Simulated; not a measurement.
# SnAs2Se6W2, r2SCAN with spin-orbit coupling: a self-consistent calculation at fixed positions

Program: an electronic-structure code (development build), plane waves with its own PAW datasets. The cell is a known structure type with other elements put in, then strained and with its atoms displaced. It was generated, and needn't be a real material.

## Input

Lengths are in Å, energies in eV and positions fractional. Keys for the starting density, mixing and convergence are left out.

```yaml
crystal:
  lattice:
    - [3.218981, 5.854866, 0.038224]
    - [-3.495359, 6.014433, -0.014451]
    - [0.056494, 0.014721, 6.775059]
  atoms:
    - { symbol: Sn, position: [0.961901, 0.011063, 0.975906] }
    - { symbol: As, position: [0.353457, 0.342246, 0.070426] }
    - { symbol: As, position: [0.691509, 0.66102, 0.955474] }
    - { symbol: Se, position: [0.093627, 0.23057, 0.241158] }
    - { symbol: Se, position: [0.668381, 0.110626, 0.21536] }
    - { symbol: Se, position: [0.220196, 0.640758, 0.208226] }
    - { symbol: Se, position: [0.881167, 0.764751, 0.769983] }
    - { symbol: Se, position: [0.333951, 0.898428, 0.768733] }
    - { symbol: Se, position: [0.773777, 0.351989, 0.778148] }
    - { symbol: W, position: [0.337347, 0.339848, 0.616969] }
    - { symbol: W, position: [0.674704, 0.699202, 0.386996] }
kpoints:
  mp_grid: { grid: [3, 3, 3], shift: [0.5, 0.5, 0.0] }
magnetization:
  noncollinear: true
  spin_orbit: true
scf:
  occupations: { method: fermi_dirac }
hamiltonian:
  pseudopotentials: { kind: paw_fr }
  xc: r2scan
basis:
  ecutwfc: 500
```

## Result

- Free energy: -69331.7060 eV per cell, -6302.8824 eV per atom (its zero depends on the PAW datasets)
- Energy extrapolated to zero smearing: -69331.5522 eV per cell
- Valence electrons: 168
- k-points at the start of the run: 14
- Spin: spinor wavefunctions, with every site's spin moment under 0.01 μB

Electrons near each atom are the smooth valence density's integral over a sphere (radii in Å: Sn 1.40, As 1.40, Se 1.40, W 1.40). The spheres may overlap, only waves up to 11 Å⁻¹ are summed, and the values aren't ionic charges.

| Atom | Electrons |
|---|---|
| Sn 1 | 12.63 |
| As 2 | 14.81 |
| As 3 | 14.42 |
| Se 4 | 14.95 |
| Se 5 | 15.45 |
| Se 6 | 15.45 |
| Se 7 | 15.34 |
| Se 8 | 15.04 |
| Se 9 | 15.23 |
| W 10 | 11.80 |
| W 11 | 11.82 |

Long-wave Fourier components of the smooth valence density, as its integral over the cell times exp(-iG·r), in electrons:

| h k l | d, Å | Re | Im |
|---|---|---|---|
| 0 0 1 | 6.774 | 33.2 | 0.38 |
| 0 1 0 | 5.960 | -4.44 | -0.50 |
| 1 1 0 | 5.930 | -5.75 | 5.17 |
| 1 0 0 | 5.724 | 0.36 | 6.81 |
| 0 1 -1 | 4.502 | 21.6 | -1.84 |
| 1 1 1 | 4.472 | 30.4 | 5.40 |
| 1 1 -1 | 4.451 | -7.56 | 3.42 |
| 0 1 1 | 4.448 | -12.2 | 1.50 |
| 1 0 1 | 4.408 | -7.67 | 5.69 |
| 1 0 -1 | 4.338 | 21.9 | 4.06 |
| 1 2 0 | 3.478 | 18.7 | -12.2 |
| 0 0 2 | 3.387 | -39.6 | -2.40 |
| 1 -1 0 | 3.354 | 19.8 | 1.97 |
| 2 1 0 | 3.338 | 20.6 | -7.54 |

A later search on this cell and these settings reached a state 233 meV per atom lower, so the state above isn't the ground state.
